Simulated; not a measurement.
# V3NbCo4Si4, PBE: a self-consistent calculation at fixed positions

Program: an electronic-structure code (development build), plane waves with its own PAW datasets. The cell is a crystal's, with a point defect. It was generated, and needn't be a real material.

## Input

Lengths are in Å, energies in eV and positions fractional. Keys for the starting density, mixing and convergence are left out.

```yaml
crystal:
  lattice:
    - [5.928444, -0.096365, 0.053096]
    - [-0.058212, 3.697517, -0.052748]
    - [0.061143, -0.100556, 6.839548]
  atoms:
    - { symbol: V, position: [0.038482, 0.276726, 0.839074] }
    - { symbol: Nb, position: [0.464693, 0.74328, 0.312722] }
    - { symbol: V, position: [0.517545, 0.253719, 0.718742] }
    - { symbol: V, position: [0.971823, 0.752631, 0.18783] }
    - { symbol: Co, position: [0.142421, 0.252301, 0.450634] }
    - { symbol: Co, position: [0.374876, 0.757864, 0.947299] }
    - { symbol: Co, position: [0.645185, 0.30373, 0.05867] }
    - { symbol: Co, position: [0.850855, 0.768573, 0.564723] }
    - { symbol: Si, position: [0.262048, 0.24404, 0.148392] }
    - { symbol: Si, position: [0.218051, 0.730099, 0.607631] }
    - { symbol: Si, position: [0.759923, 0.268439, 0.373759] }
    - { symbol: Si, position: [0.735263, 0.769981, 0.862135] }
kpoints:
  mp_grid: { grid: [3, 5, 3], shift: [0.5, 0.5, 0.5] }
magnetization:
  spin_polarized: false
scf:
  occupations: { method: fermi_dirac }
  lower_state_search: "off"
hamiltonian:
  pseudopotentials: { kind: paw }
  xc: pbe
basis:
  ecutwfc: 420
```

## Result

- Free energy: -36343.2621 eV per cell, -3028.6052 eV per atom (its zero depends on the PAW datasets)
- Energy extrapolated to zero smearing: -36343.1123 eV per cell
- Valence electrons: 136
- k-points at the start of the run: 23
- Spin: not polarised

Electrons near each atom are the smooth valence density's integral over a sphere (radii in Å: V 1.40, Nb 1.40, Co 1.39, Si 1.40). The spheres may overlap, only waves up to 11 Å⁻¹ are summed, and the values aren't ionic charges.

| Atom | Electrons |
|---|---|
| V 1 | 12.20 |
| Nb 2 | 11.69 |
| V 3 | 12.31 |
| V 4 | 12.29 |
| Co 5 | 17.51 |
| Co 6 | 17.31 |
| Co 7 | 17.38 |
| Co 8 | 17.34 |
| Si 9 | 4.28 |
| Si 10 | 4.25 |
| Si 11 | 4.03 |
| Si 12 | 4.28 |

Long-wave Fourier components of the smooth valence density, as its integral over the cell times exp(-iG·r), in electrons:

| h k l | d, Å | Re | Im |
|---|---|---|---|
| 0 0 1 | 6.837 | 3.46 | 0.67 |
| 1 0 0 | 5.926 | -0.87 | -0.10 |
| 1 0 1 | 4.516 | -21.3 | -0.56 |
| 1 0 -1 | 4.440 | -20.4 | 3.15 |
| 0 1 0 | 3.695 | -4.69 | -0.40 |
| 0 0 2 | 3.418 | 16.1 | 1.15 |
| 0 1 -1 | 3.290 | -14.0 | -2.36 |
| 0 1 1 | 3.212 | 4.21 | 0.22 |
| 1 -1 0 | 3.181 | 4.90 | -1.74 |
| 1 1 0 | 3.092 | -0.60 | -2.10 |
| 1 0 2 | 2.983 | 27.1 | -2.15 |
| 2 0 0 | 2.963 | 15.3 | -0.11 |
| 1 0 -2 | 2.939 | -23.3 | 0.54 |
| 1 -1 1 | 2.922 | -32.1 | -2.98 |

This state isn't known to be the ground state.
